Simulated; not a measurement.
# P2Y2, r2SCAN: a self-consistent calculation at fixed positions

Program: an electronic-structure code (development build), plane waves with its own PAW datasets. The cell is a known structure type with other elements put in, at an estimated volume, with no exact symmetry. It was generated, and needn't be a real material.

## Input

Lengths are in Å, energies in eV and positions fractional. Keys for the starting density, mixing and convergence are left out.

```yaml
crystal:
  lattice:
    - [-5.68485414, 2.84435923, 2.84293465]
    - [2.84308165, -6.91e-06, 2.84425071]
    - [2.84251931, 2.8439873, 0.00055641]
  atoms:
    - { symbol: P, position: [0.023231, 0.94444, 0.013295] }
    - { symbol: P, position: [0.539623, 0.529022, 0.461151] }
    - { symbol: "Y", position: [0.278517, 0.79739, 0.743767] }
    - { symbol: "Y", position: [0.769592, 0.213243, 0.293228] }
kpoints:
  mp_grid: { grid: [3, 5, 5], shift: [0.0, 0.5, 0.5] }
magnetization:
  spin_polarized: false
scf:
  occupations: { method: fermi_dirac }
  lower_state_search: "off"
hamiltonian:
  pseudopotentials: { kind: paw }
  xc: r2scan
basis:
  ecutwfc: 500
```

## Result

- Free energy: -9244.8529 eV per cell, -2311.2132 eV per atom (its zero depends on the PAW datasets)
- Energy extrapolated to zero smearing: -9244.8496 eV per cell
- Valence electrons: 32
- k-points at the start of the run: 38
- Spin: not polarised

Electrons near each atom are the smooth valence density's integral over a sphere (radii in Å: P 1.39, Y 1.40). The spheres may overlap, only waves up to 11 Å⁻¹ are summed, and the values aren't ionic charges.

| Atom | Electrons |
|---|---|
| P 1 | 4.67 |
| P 2 | 4.72 |
| Y 3 | 8.83 |
| Y 4 | 8.89 |

Long-wave Fourier components of the smooth valence density, as its integral over the cell times exp(-iG·r), in electrons:

| h k l | d, Å | Re | Im |
|---|---|---|---|
| 1 0 0 | 6.566 | -0.40 | 0.51 |
| 0 1 0 | 3.430 | 3.05 | 1.20 |
| 0 0 1 | 3.430 | -1.81 | -0.61 |
| 1 -1 -1 | 3.429 | -1.08 | -0.25 |
| 1 -1 0 | 3.284 | -6.89 | 0.08 |
| 0 1 1 | 3.284 | -6.90 | 2.48 |
| 2 0 0 | 3.283 | -6.84 | 1.69 |
| 1 0 -1 | 3.283 | -7.09 | -0.86 |
| 1 0 1 | 2.844 | 12.6 | -2.93 |
| 1 1 0 | 2.844 | 12.3 | -2.09 |
| 2 -1 -1 | 2.843 | 12.4 | -3.28 |
| 1 1 1 | 2.610 | 1.17 | 0.03 |
| 2 -1 0 | 2.609 | -1.99 | 0.11 |
| 2 0 -1 | 2.609 | 2.13 | 0.23 |

This state isn't known to be the ground state.
